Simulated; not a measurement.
# Sn2Ta6, PBE: a self-consistent calculation at fixed positions

Program: an electronic-structure code (development build), plane waves with its own PAW datasets. The cell matches entry 4123983 of the Crystallography Open Database, at 1.044 times its volume per atom.

## Input

Lengths are in Å, energies in eV and positions fractional. Keys for the starting density, mixing and convergence are left out.

```yaml
crystal:
  lattice:
    - [5.352081, 0.0, 0.0]
    - [0.0, 5.352081, 0.0]
    - [0.0, 0.0, 5.352081]
  atoms:
    - { symbol: Sn, position: [0.0, 0.0, 0.0] }
    - { symbol: Sn, position: [0.5, 0.5, 0.5] }
    - { symbol: Ta, position: [0.25, 0.0, 0.5] }
    - { symbol: Ta, position: [0.5, 0.75, 0.0] }
    - { symbol: Ta, position: [0.75, 0.0, 0.5] }
    - { symbol: Ta, position: [0.5, 0.25, 0.0] }
    - { symbol: Ta, position: [0.0, 0.5, 0.75] }
    - { symbol: Ta, position: [0.0, 0.5, 0.25] }
kpoints:
  mp_grid: { grid: [4, 4, 4], shift: [0.5, 0.5, 0.5] }
magnetization:
  spin_polarized: false
scf:
  occupations: { method: fermi_dirac }
  lower_state_search: "off"
hamiltonian:
  pseudopotentials: { kind: paw }
  xc: pbe
basis:
  ecutwfc: 420
```

## Result

- Free energy: -71642.3360 eV per cell, -8955.2920 eV per atom (its zero depends on the PAW datasets)
- Energy extrapolated to zero smearing: -71642.1925 eV per cell
- Valence electrons: 106
- k-points at the start of the run: 4
- Spin: not polarised

Electrons near each atom are the smooth valence density's integral over a sphere (radii in Å: Sn 1.40, Ta 1.40). The spheres may overlap, only waves up to 11 Å⁻¹ are summed, and the values aren't ionic charges.

| Atom | Electrons |
|---|---|
| Sn 1 | 12.55 |
| Sn 2 | 12.55 |
| Ta 3 | 11.23 |
| Ta 4 | 11.23 |
| Ta 5 | 11.23 |
| Ta 6 | 11.23 |
| Ta 7 | 11.23 |
| Ta 8 | 11.23 |

Long-wave Fourier components of the smooth valence density, as its integral over the cell times exp(-iG·r), in electrons:

| h k l | d, Å | Re | Im |
|---|---|---|---|
| 0 1 1 | 3.784 | 2.78 | 0.00 |
| 0 1 -1 | 3.784 | 2.78 | 0.00 |
| 1 0 1 | 3.784 | 2.78 | 0.00 |
| 1 0 -1 | 3.784 | 2.78 | 0.00 |
| 1 1 0 | 3.784 | 2.78 | 0.00 |
| 1 -1 0 | 3.784 | 2.78 | 0.00 |
| 0 0 2 | 2.676 | 26.1 | 0.00 |
| 0 2 0 | 2.676 | 26.1 | 0.00 |
| 2 0 0 | 2.676 | 26.1 | 0.00 |
| 0 1 2 | 2.393 | 18.9 | 0.00 |
| 0 1 -2 | 2.393 | 18.9 | 0.00 |
| 0 2 1 | 2.393 | -18.9 | 0.00 |
| 0 2 -1 | 2.393 | -18.9 | 0.00 |
| 1 0 2 | 2.393 | -18.9 | 0.00 |

This state isn't known to be the ground state.
